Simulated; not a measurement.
# C2Cl12Rb4S, a composed functional: a self-consistent calculation at fixed positions

Program: an electronic-structure code (development build), plane waves with its own PAW datasets. The cell is a crystal's, with a point defect. It was generated, and needn't be a real material.

## Input

Lengths are in Å, energies in eV and positions fractional. Keys for the starting density, mixing and convergence are left out.

```yaml
crystal:
  lattice:
    - [-4.893449, 10.283109, 5.291831]
    - [4.973256, 0.139178, 5.093283]
    - [5.02135, 5.159963, 0.091084]
  atoms:
    - { symbol: C, position: [0.997724, 0.000276, 0.002677] }
    - { symbol: C, position: [0.509938, 0.529552, 0.990018] }
    - { symbol: Cl, position: [0.381976, 0.632512, 0.237951] }
    - { symbol: Cl, position: [0.877988, 0.126323, 0.255956] }
    - { symbol: Cl, position: [0.111126, 0.848252, 0.294693] }
    - { symbol: Cl, position: [0.615909, 0.378457, 0.231057] }
    - { symbol: Cl, position: [0.137003, 0.866085, 0.768988] }
    - { symbol: Cl, position: [0.592176, 0.389861, 0.782616] }
    - { symbol: Cl, position: [0.380529, 0.605592, 0.768044] }
    - { symbol: Cl, position: [0.869693, 0.09933, 0.757851] }
    - { symbol: Cl, position: [0.104261, 0.344062, 0.794728] }
    - { symbol: Cl, position: [0.620984, 0.900382, 0.727137] }
    - { symbol: Cl, position: [0.386196, 0.141763, 0.209952] }
    - { symbol: Cl, position: [0.878492, 0.639684, 0.25498] }
    - { symbol: Rb, position: [0.109412, 0.340803, 0.297913] }
    - { symbol: Rb, position: [0.62288, 0.867562, 0.242227] }
    - { symbol: Rb, position: [0.373592, 0.084547, 0.785371] }
    - { symbol: Rb, position: [0.859418, 0.637416, 0.74718] }
    - { symbol: S, position: [0.234769, 0.722342, 0.532474] }
kpoints:
  mp_grid: { grid: [2, 3, 3], shift: [0.5, 0.0, 0.5] }
magnetization:
  spin_polarized: false
scf:
  occupations: { method: fermi_dirac }
  lower_state_search: "off"
hamiltonian:
  pseudopotentials: { kind: paw }
  xc: { exchange: { rpbe: 0.33, pbe: 0.67 }, correlation: lda }
basis:
  ecutwfc: 420
```

## Result

- Free energy: -27874.5435 eV per cell, -1467.0812 eV per atom (its zero depends on the PAW datasets)
- Energy extrapolated to zero smearing: -27874.4948 eV per cell
- Valence electrons: 134
- k-points at the start of the run: 9
- Spin: not polarised

Electrons near each atom are the smooth valence density's integral over a sphere (radii in Å: C 1.06, Cl 1.28, Rb 1.40, S 1.32). The spheres may overlap, only waves up to 11 Å⁻¹ are summed, and the values aren't ionic charges.

| Atom | Electrons |
|---|---|
| C 1 | 2.92 |
| C 2 | 3.00 |
| Cl 3 | 6.13 |
| Cl 4 | 6.08 |
| Cl 5 | 6.13 |
| Cl 6 | 6.11 |
| Cl 7 | 6.14 |
| Cl 8 | 6.13 |
| Cl 9 | 6.11 |
| Cl 10 | 6.10 |
| Cl 11 | 6.12 |
| Cl 12 | 6.11 |
| Cl 13 | 6.11 |
| Cl 14 | 6.09 |
| Rb 15 | 7.45 |
| Rb 16 | 7.45 |
| Rb 17 | 7.45 |
| Rb 18 | 7.45 |
| S 19 | 4.78 |

Long-wave Fourier components of the smooth valence density, as its integral over the cell times exp(-iG·r), in electrons:

| h k l | d, Å | Re | Im |
|---|---|---|---|
| 1 0 0 | 11.770 | -0.90 | -4.16 |
| 1 0 1 | 6.118 | -3.84 | 1.90 |
| 0 1 1 | 6.074 | -1.70 | -5.21 |
| 0 1 0 | 6.059 | 2.07 | 6.48 |
| 1 1 1 | 5.947 | 3.27 | -1.05 |
| 2 0 0 | 5.885 | 8.89 | -0.13 |
| 0 0 1 | 5.811 | 5.92 | 1.09 |
| 1 -1 0 | 5.736 | 5.05 | 1.29 |
| 2 0 1 | 5.113 | 6.45 | 0.48 |
| 1 1 0 | 5.095 | 6.70 | -0.25 |
| 1 -1 -1 | 4.977 | 6.84 | -2.07 |
| 2 1 1 | 4.774 | 0.76 | 3.52 |
| 1 0 -1 | 4.615 | -6.98 | 4.20 |
| 2 -1 0 | 4.565 | -0.93 | 8.21 |

This state isn't known to be the ground state.
